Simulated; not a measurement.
# FSnCu2, PBE with spin-orbit coupling: a self-consistent calculation at fixed positions

Program: an electronic-structure code (development build), plane waves with its own PAW datasets. The cell is a known structure type with other elements put in, then strained and with its atoms displaced. It was generated, and needn't be a real material.

## Input

Lengths are in Å, energies in eV and positions fractional. Keys for the starting density, mixing and convergence are left out.

```yaml
crystal:
  lattice:
    - [0.00238, 3.0668, 3.114151]
    - [3.105552, -0.006156, 3.122687]
    - [3.103024, 3.072808, -0.003627]
  atoms:
    - { symbol: F, position: [0.491644, 0.485938, 0.519016] }
    - { symbol: Sn, position: [0.995084, 0.017214, 0.001019] }
    - { symbol: Cu, position: [0.288609, 0.23314, 0.254837], spin: 1, spin_axis: [0.71056, 0.70364, -0.00083] }
    - { symbol: Cu, position: [0.763056, 0.729825, 0.744354], spin: 1, spin_axis: [0.71056, 0.70364, -0.00083] }
kpoints:
  mp_grid: { grid: [5, 5, 5], shift: [0.5, 0.5, 0.5] }
magnetization:
  noncollinear: true
  spin_orbit: true
scf:
  occupations: { method: methfessel_paxton, width: 0.1128 }
hamiltonian:
  pseudopotentials: { kind: paw_fr }
  xc: pbe
basis:
  ecutwfc: 420
```

## Result

- Free energy: -20083.5838 eV per cell, -5020.8959 eV per atom (its zero depends on the PAW datasets)
- Energy extrapolated to zero smearing: -20083.5838 eV per cell
- Valence electrons: 59
- k-points at the start of the run: 125
- Spin: spinor wavefunctions, with every site's spin moment under 0.01 μB

Electrons near each atom are the smooth valence density's integral over a sphere (radii in Å: F 0.96, Sn 1.40, Cu 1.40). The spheres may overlap, only waves up to 11 Å⁻¹ are summed, and the values aren't ionic charges.

| Atom | Electrons |
|---|---|
| F 1 | 6.61 |
| Sn 2 | 12.28 |
| Cu 3 | 18.40 |
| Cu 4 | 18.39 |

Long-wave Fourier components of the smooth valence density, as its integral over the cell times exp(-iG·r), in electrons:

| h k l | d, Å | Re | Im |
|---|---|---|---|
| 0 1 0 | 3.584 | 3.01 | -1.57 |
| 0 0 1 | 3.581 | 2.37 | 0.64 |
| 1 1 1 | 3.575 | 7.18 | -1.06 |
| 1 0 0 | 3.571 | 0.87 | 0.40 |
| 1 1 0 | 3.120 | -15.5 | 1.47 |
| 0 1 1 | 3.103 | -15.4 | -4.65 |
| 1 0 1 | 3.073 | -15.0 | 4.50 |
| 1 2 1 | 2.202 | 34.3 | 1.13 |
| 1 0 -1 | 2.199 | 34.2 | -3.04 |
| 0 1 -1 | 2.194 | 34.3 | 3.09 |
| 2 1 1 | 2.185 | 33.5 | -4.85 |
| 1 -1 0 | 2.183 | 33.4 | -6.03 |
| 1 1 2 | 2.183 | 34.2 | -1.93 |
| 1 2 0 | 1.881 | 3.26 | -1.55 |

This state isn't known to be the ground state.
